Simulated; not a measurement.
# Pr2Fe4, r2SCAN: a self-consistent calculation at fixed positions

Program: an electronic-structure code (development build), plane waves with its own PAW datasets. The cell is a known structure type with other elements put in, at an estimated volume. It was generated, and needn't be a real material.

## Input

Lengths are in Å, energies in eV and positions fractional. Keys for the starting density, mixing and convergence are left out.

```yaml
crystal:
  lattice:
    - [0.0, 3.847833, 3.847833]
    - [3.847833, 0.0, 3.847833]
    - [3.847833, 3.847833, 0.0]
  atoms:
    - { symbol: Pr, position: [0.0, 0.0, 0.0] }
    - { symbol: Pr, position: [0.25, 0.25, 0.25] }
    - { symbol: Fe, position: [0.625, 0.625, 0.625] }
    - { symbol: Fe, position: [0.125, 0.625, 0.625] }
    - { symbol: Fe, position: [0.625, 0.625, 0.125] }
    - { symbol: Fe, position: [0.625, 0.125, 0.625] }
kpoints:
  mp_grid: { grid: [4, 4, 4], shift: [0.0, 0.0, 0.0] }
magnetization:
  spin_polarized: false
scf:
  occupations: { method: fermi_dirac }
hamiltonian:
  pseudopotentials: { kind: paw }
  xc: r2scan
basis:
  ecutwfc: 500
```

## Result

- Free energy: -31833.5184 eV per cell, -5305.5864 eV per atom (its zero depends on the PAW datasets)
- Energy extrapolated to zero smearing: -31833.1057 eV per cell
- Valence electrons: 90
- k-points at the start of the run: 36 (the crystal's symmetry wasn't imposed)
- Spin: not polarised

Electrons near each atom are the smooth valence density's integral over a sphere (radii in Å: Pr 1.40, Fe 1.40). The spheres may overlap, only waves up to 11 Å⁻¹ are summed, and the values aren't ionic charges.

| Atom | Electrons |
|---|---|
| Pr 1 | 10.44 |
| Pr 2 | 10.44 |
| Fe 3 | 15.47 |
| Fe 4 | 15.47 |
| Fe 5 | 15.47 |
| Fe 6 | 15.47 |

Long-wave Fourier components of the smooth valence density, as its integral over the cell times exp(-iG·r), in electrons:

| h k l | d, Å | Re | Im |
|---|---|---|---|
| 0 1 0 | 4.443 | -10.7 | 10.7 |
| 1 0 0 | 4.443 | -10.7 | 10.7 |
| 1 1 1 | 4.443 | -10.7 | -10.7 |
| 0 0 1 | 4.443 | -10.7 | 10.7 |
| 1 1 2 | 2.721 | 9.40 | 0.00 |
| 1 -1 0 | 2.721 | 9.40 | 0.00 |
| 0 1 -1 | 2.721 | 9.40 | 0.00 |
| 1 0 -1 | 2.721 | 9.40 | 0.00 |
| 1 2 1 | 2.721 | 9.40 | 0.00 |
| 2 1 1 | 2.721 | 9.40 | 0.00 |
| 1 2 2 | 2.320 | 17.0 | -17.0 |
| 1 -1 1 | 2.320 | 17.0 | -17.0 |
| 1 -1 -1 | 2.320 | 17.0 | 17.0 |
| 2 1 2 | 2.320 | 17.0 | -17.0 |

This state isn't known to be the ground state.
